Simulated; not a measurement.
# MnCs2F6, PBE +U: a self-consistent calculation at fixed positions

Program: an electronic-structure code (development build), plane waves with its own PAW datasets. The cell is a known structure type with other elements put in, at an estimated volume. It was generated, and needn't be a real material.

## Input

Lengths are in Å, energies in eV and positions fractional. Keys for the starting density, mixing and convergence are left out.

```yaml
crystal:
  lattice:
    - [0.0, 4.46184513, 4.46184513]
    - [4.46184513, 0.0, 4.46184513]
    - [4.46184513, 4.46184513, 0.0]
  atoms:
    - { symbol: Mn, position: [0.0, 0.0, 0.0], spin: 3.0 }
    - { symbol: Cs, position: [0.25, 0.25, 0.25] }
    - { symbol: Cs, position: [0.75, 0.75, 0.75] }
    - { symbol: F, position: [0.796419395, 0.203580605, 0.203580605] }
    - { symbol: F, position: [0.203580605, 0.796419395, 0.796419395] }
    - { symbol: F, position: [0.203580605, 0.796419395, 0.203580605] }
    - { symbol: F, position: [0.796419395, 0.203580605, 0.796419395] }
    - { symbol: F, position: [0.203580605, 0.203580605, 0.796419395] }
    - { symbol: F, position: [0.796419395, 0.796419395, 0.203580605] }
kpoints:
  mp_grid: { grid: [4, 4, 4], shift: [0.0, 0.0, 0.0] }
magnetization:
  spin_polarized: true
scf:
  occupations: { method: fermi_dirac }
hamiltonian:
  pseudopotentials: { kind: paw }
  xc: pbe
  hubbard:
    projectors: all-electron-ortho-atomic
    sites: [{ species: Mn, l: d, u_eff: 3.67 }]
basis:
  ecutwfc: 420
```

## Result

- Free energy: -20096.0759 eV per cell, -2232.8973 eV per atom (its zero depends on the PAW datasets)
- Energy extrapolated to zero smearing: -20096.0759 eV per cell
- Valence electrons: 75
- k-points at the start of the run: 8
- Spin: collinear
- Total spin moment of the cell: about 3.0 μB

Electrons near each atom are the smooth valence density's integral over a sphere (radii in Å: Mn 1.40, Cs 1.40, F 0.96). The spheres may overlap, only waves up to 11 Å⁻¹ are summed, and the values aren't ionic charges. The spin moments are the program's own, from other spheres that don't overlap.

| Atom | Electrons | Spin moment, μB |
|---|---|---|
| Mn 1 | 16.45 | 2.51 |
| Cs 2 | 6.69 | 0.00 |
| Cs 3 | 6.69 | 0.00 |
| F 4 | 6.71 | 0.01 |
| F 5 | 6.71 | 0.01 |
| F 6 | 6.71 | 0.01 |
| F 7 | 6.71 | 0.01 |
| F 8 | 6.71 | 0.01 |
| F 9 | 6.71 | 0.01 |

Eigenvalues of the Hubbard occupation matrices (spin up; spin down):

- Mn 1 3d: 0.43 0.43 0.99 0.99 0.99; 0.13 0.13 0.13 0.30 0.30

Long-wave Fourier components of the smooth valence density, as its integral over the cell times exp(-iG·r), in electrons:

| h k l | d, Å | Re | Im |
|---|---|---|---|
| 0 0 1 | 5.152 | 23.9 | 0.00 |
| 0 1 0 | 5.152 | 23.9 | 0.00 |
| 1 0 0 | 5.152 | 23.9 | 0.00 |
| 1 1 1 | 5.152 | 23.9 | 0.00 |
| 0 1 1 | 4.462 | 16.3 | 0.00 |
| 1 0 1 | 4.462 | 16.3 | 0.00 |
| 1 1 0 | 4.462 | 16.3 | 0.00 |
| 0 1 -1 | 3.155 | 9.42 | 0.00 |
| 1 0 -1 | 3.155 | 9.42 | 0.00 |
| 1 1 2 | 3.155 | 9.42 | 0.00 |
| 1 -1 0 | 3.155 | 9.42 | 0.00 |
| 1 2 1 | 3.155 | 9.42 | 0.00 |
| 2 1 1 | 3.155 | 9.42 | 0.00 |
| 0 1 2 | 2.691 | 7.40 | 0.00 |

This state isn't known to be the ground state.
